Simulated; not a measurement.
# Na4S4C4N4, r2SCAN: a self-consistent calculation at fixed positions

Program: an electronic-structure code (development build), plane waves with its own PAW datasets. The cell is disordered. It was generated, and needn't be a real material.

## Input

Lengths are in Å, energies in eV and positions fractional. Keys for the starting density, mixing and convergence are left out.

```yaml
crystal:
  lattice:
    - [7.219169, 1.375797, 1.340325]
    - [0.615733, 7.339931, -1.13148]
    - [-0.982345, -0.032169, 6.036904]
  atoms:
    - { symbol: Na, position: [0.347088, 0.560839, 0.998659] }
    - { symbol: Na, position: [0.808841, 0.475125, 0.141917] }
    - { symbol: Na, position: [0.923059, 0.105551, 0.525184] }
    - { symbol: Na, position: [0.800992, 0.716498, 0.692967] }
    - { symbol: S, position: [0.427498, 0.939098, 0.931251] }
    - { symbol: S, position: [0.03935, 0.924267, 0.031363] }
    - { symbol: S, position: [0.28118, 0.218618, 0.680391] }
    - { symbol: S, position: [0.68605, 0.102061, 0.11316] }
    - { symbol: C, position: [0.286113, 0.037686, 0.308331] }
    - { symbol: C, position: [0.188521, 0.266077, 0.110781] }
    - { symbol: C, position: [0.419945, 0.317, 0.335246] }
    - { symbol: C, position: [0.169586, 0.763303, 0.657878] }
    - { symbol: "N", position: [0.050263, 0.705974, 0.328916] }
    - { symbol: "N", position: [0.080031, 0.4088, 0.45791] }
    - { symbol: "N", position: [0.510466, 0.787676, 0.321794] }
    - { symbol: "N", position: [0.461781, 0.629842, 0.577208] }
kpoints:
  mp_grid: { grid: [3, 3, 3], shift: [0.0, 0.5, 0.0] }
magnetization:
  spin_polarized: false
scf:
  occupations: { method: fermi_dirac }
  lower_state_search: "off"
hamiltonian:
  pseudopotentials: { kind: paw }
  xc: r2scan
basis:
  ecutwfc: 500
```

## Result

- Free energy: -12087.8365 eV per cell, -755.4898 eV per atom (its zero depends on the PAW datasets)
- Energy extrapolated to zero smearing: -12087.6833 eV per cell
- Valence electrons: 96
- k-points at the start of the run: 14
- Spin: not polarised

Electrons near each atom are the smooth valence density's integral over a sphere (radii in Å: Na 1.40, S 1.32, C 1.06, N 1.02). The spheres may overlap, only waves up to 11 Å⁻¹ are summed, and the values aren't ionic charges.

| Atom | Electrons |
|---|---|
| Na 1 | 8.17 |
| Na 2 | 8.12 |
| Na 3 | 8.13 |
| Na 4 | 8.14 |
| S 5 | 4.91 |
| S 6 | 4.93 |
| S 7 | 4.89 |
| S 8 | 5.01 |
| C 9 | 2.99 |
| C 10 | 2.99 |
| C 11 | 2.94 |
| C 12 | 2.94 |
| N 13 | 4.21 |
| N 14 | 4.24 |
| N 15 | 4.19 |
| N 16 | 4.19 |

Long-wave Fourier components of the smooth valence density, as the integral over the cell of the density times exp(-iG·r), in electrons:

| h k l | d, Å | Re | Im |
|---|---|---|---|
| 1 0 0 | 7.248 | 3.97 | -7.61 |
| 0 1 0 | 7.129 | -1.81 | 6.88 |
| 0 0 1 | 6.017 | -1.78 | -7.98 |
| 1 1 0 | 5.834 | -1.09 | -3.37 |
| 0 1 -1 | 5.065 | 5.90 | -2.55 |
| 1 0 1 | 4.780 | -8.14 | -1.55 |
| 1 -1 0 | 4.563 | 6.39 | 4.51 |
| 1 0 -1 | 4.493 | -9.29 | -1.25 |
| 1 1 -1 | 4.403 | 5.60 | 3.53 |
| 0 1 1 | 4.241 | -10.1 | 3.65 |
| 1 1 1 | 4.003 | -0.10 | 0.42 |
| 1 -1 1 | 3.939 | -9.16 | 5.52 |
| 2 0 0 | 3.624 | -1.57 | 16.3 |
| 2 1 0 | 3.600 | 6.48 | 0.08 |

This state isn't known to be the ground state.
